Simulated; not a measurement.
# H2Cl2Tb2, r2SCAN +U: a self-consistent calculation at fixed positions

Program: an electronic-structure code (development build), plane waves with its own PAW datasets. The cell is a known structure type with other elements put in, at an estimated volume. It was generated, and needn't be a real material.

## Input

Lengths are in Å, energies in eV and positions fractional. Keys for the starting density, mixing and convergence are left out.

```yaml
crystal:
  lattice:
    - [1.88942029, 3.27257019, 0.0]
    - [-1.88942029, 3.27257019, 0.0]
    - [-1.88942029, 1.09085337, 9.24378722]
  atoms:
    - { symbol: H, position: [0.198, 0.604, 0.594], spin: 0.0 }
    - { symbol: H, position: [0.802, 0.396, 0.406], spin: 0.0 }
    - { symbol: Cl, position: [0.3893, 0.2214, 0.1679], spin: 0.0 }
    - { symbol: Cl, position: [0.6107, 0.7786, 0.8321], spin: 0.0 }
    - { symbol: Tb, position: [0.11723, 0.76554, 0.35169], spin: 6.0 }
    - { symbol: Tb, position: [0.88277, 0.23446, 0.64831], spin: -6.0 }
kpoints:
  mp_grid: { grid: [6, 6, 2], shift: [0.0, 0.5, 0.5] }
magnetization:
  spin_polarized: true
scf:
  occupations: { method: cold, width: 0.1335 }
hamiltonian:
  pseudopotentials: { kind: paw }
  xc: r2scan
  hubbard:
    projectors: all-electron-ortho-atomic
    sites: [{ species: Tb, l: f, u_eff: 7.07 }]
basis:
  ecutwfc: 500
```

## Result

- Free energy: -22122.0744 eV per cell, -3687.0124 eV per atom (its zero depends on the PAW datasets)
- Energy extrapolated to zero smearing: -22122.0747 eV per cell
- Valence electrons: 54
- k-points at the start of the run: 21
- Spin: collinear
- Total spin moment of the cell: about 0.0 μB

Electrons near each atom are the smooth valence density's integral over a sphere (radii in Å: H 0.66, Cl 1.28, Tb 1.40). The spheres may overlap, only waves up to 11 Å⁻¹ are summed, and the values aren't ionic charges. The spin moments are the program's own, from other spheres that don't overlap.

| Atom | Electrons | Spin moment, μB |
|---|---|---|
| H 1 | 0.71 | 0.00 |
| H 2 | 0.71 | 0.00 |
| Cl 3 | 6.28 | -0.01 |
| Cl 4 | 6.28 | 0.01 |
| Tb 5 | 16.70 | 5.99 |
| Tb 6 | 16.70 | -5.99 |

Long-wave Fourier components of the smooth valence density, as its integral over the cell times exp(-iG·r), in electrons:

| h k l | d, Å | Re | Im |
|---|---|---|---|
| 0 0 1 | 9.244 | -16.3 | 0.00 |
| 0 0 2 | 4.622 | -13.0 | 0.00 |
| 0 1 1 | 3.250 | 12.4 | 0.00 |
| 1 0 0 | 3.250 | 12.4 | 0.00 |
| 1 1 0 | 3.250 | 12.4 | 0.00 |
| 1 0 -1 | 3.185 | 2.56 | 0.00 |
| 0 1 0 | 3.185 | 2.55 | 0.00 |
| 1 1 1 | 3.185 | 2.56 | 0.00 |
| 0 0 3 | 3.081 | 15.0 | 0.00 |
| 0 1 2 | 2.959 | -28.2 | 0.00 |
| 1 0 1 | 2.959 | -28.2 | 0.00 |
| 1 1 -1 | 2.959 | -28.2 | 0.00 |
| 1 0 -2 | 2.818 | -11.3 | 0.00 |
| 0 1 -1 | 2.818 | -11.3 | 0.00 |

This state isn't known to be the ground state. An open f shell has many self-consistent states, and a run often ends in a higher one.
